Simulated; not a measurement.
# Tl2Hg2Cl2O4, PBE: a self-consistent calculation at fixed positions

Program: an electronic-structure code (development build), plane waves with its own PAW datasets. The cell is a known structure type with other elements put in, then strained and with its atoms displaced. It was generated, and needn't be a real material.

## Input

Lengths are in Å, energies in eV and positions fractional. Keys for the starting density, mixing and convergence are left out.

```yaml
crystal:
  lattice:
    - [-5.71072, -0.009736, 0.103813]
    - [-0.009646, -5.393208, -0.080166]
    - [2.740745, 0.094201, 6.069077]
  atoms:
    - { symbol: Tl, position: [0.384291, 0.739048, 0.771143], spin: 0.1 }
    - { symbol: Tl, position: [0.610639, 0.249298, 0.238194], spin: 0.1 }
    - { symbol: Hg, position: [0.082706, 0.747255, 0.178315], spin: 0.1 }
    - { symbol: Hg, position: [0.906699, 0.260232, 0.816667], spin: 0.1 }
    - { symbol: Cl, position: [0.764825, 0.742634, 0.512687], spin: 0.1 }
    - { symbol: Cl, position: [0.249059, 0.243693, 0.503109], spin: 0.1 }
    - { symbol: O, position: [0.769701, 0.99286, 0.004279], spin: 0.1 }
    - { symbol: O, position: [0.235309, 0.501659, 0.98156], spin: 0.1 }
    - { symbol: O, position: [0.239331, 0.005975, 0.998391], spin: 0.1 }
    - { symbol: O, position: [0.757147, 0.48838, 0.002422], spin: 0.1 }
kpoints:
  mp_grid: { grid: [4, 4, 3], shift: [0.5, 0.5, 0.5] }
magnetization:
  spin_polarized: true
scf:
  occupations: { method: fermi_dirac, width: 0.0349 }
hamiltonian:
  pseudopotentials: { kind: paw }
  xc: pbe
basis:
  ecutwfc: 420
total_charge: -1.0
```

## Result

- Free energy: -54927.4627 eV per cell, -5492.7463 eV per atom (its zero depends on the PAW datasets)
- Energy extrapolated to zero smearing: -54927.4477 eV per cell
- Valence electrons: 105
- k-points at the start of the run: 24
- Spin: collinear
- Total spin moment of the cell: about -0.2 μB

Electrons near each atom are the smooth valence density's integral over a sphere (radii in Å: Tl 1.40, Hg 1.40, Cl 1.28, O 0.95). The spheres may overlap, only waves up to 11 Å⁻¹ are summed, and the values aren't ionic charges. The spin moments are the program's own, from other spheres that don't overlap.

| Atom | Electrons | Spin moment, μB |
|---|---|---|
| Tl 1 | 11.13 | 0.00 |
| Tl 2 | 11.13 | -0.01 |
| Hg 3 | 18.58 | -0.01 |
| Hg 4 | 18.61 | -0.01 |
| Cl 5 | 6.16 | -0.01 |
| Cl 6 | 6.15 | -0.01 |
| O 7 | 5.52 | -0.05 |
| O 8 | 5.55 | -0.01 |
| O 9 | 5.50 | -0.02 |
| O 10 | 5.55 | -0.04 |

Long-wave Fourier components of the smooth valence density, as its integral over the cell times exp(-iG·r), in electrons:

| h k l | d, Å | Re | Im |
|---|---|---|---|
| 0 0 1 | 6.116 | 27.7 | 1.22 |
| 0 1 0 | 5.391 | -2.06 | -0.33 |
| 1 0 0 | 5.247 | 15.4 | 0.69 |
| 1 0 -1 | 5.101 | 13.8 | -0.22 |
| 0 1 -1 | 4.105 | -10.0 | 2.63 |
| 0 1 1 | 3.986 | 8.95 | -1.20 |
| 1 -1 0 | 3.777 | -17.5 | -1.55 |
| 1 1 0 | 3.744 | 16.8 | 0.73 |
| 1 1 -1 | 3.736 | -18.2 | -0.34 |
| 1 -1 -1 | 3.676 | 18.4 | 1.02 |
| 1 0 1 | 3.377 | 7.29 | -0.19 |
| 1 0 -2 | 3.261 | 4.99 | 0.71 |
| 0 0 2 | 3.058 | -5.06 | 0.34 |
| 1 -1 1 | 2.891 | -41.6 | -0.37 |

This state isn't known to be the ground state.
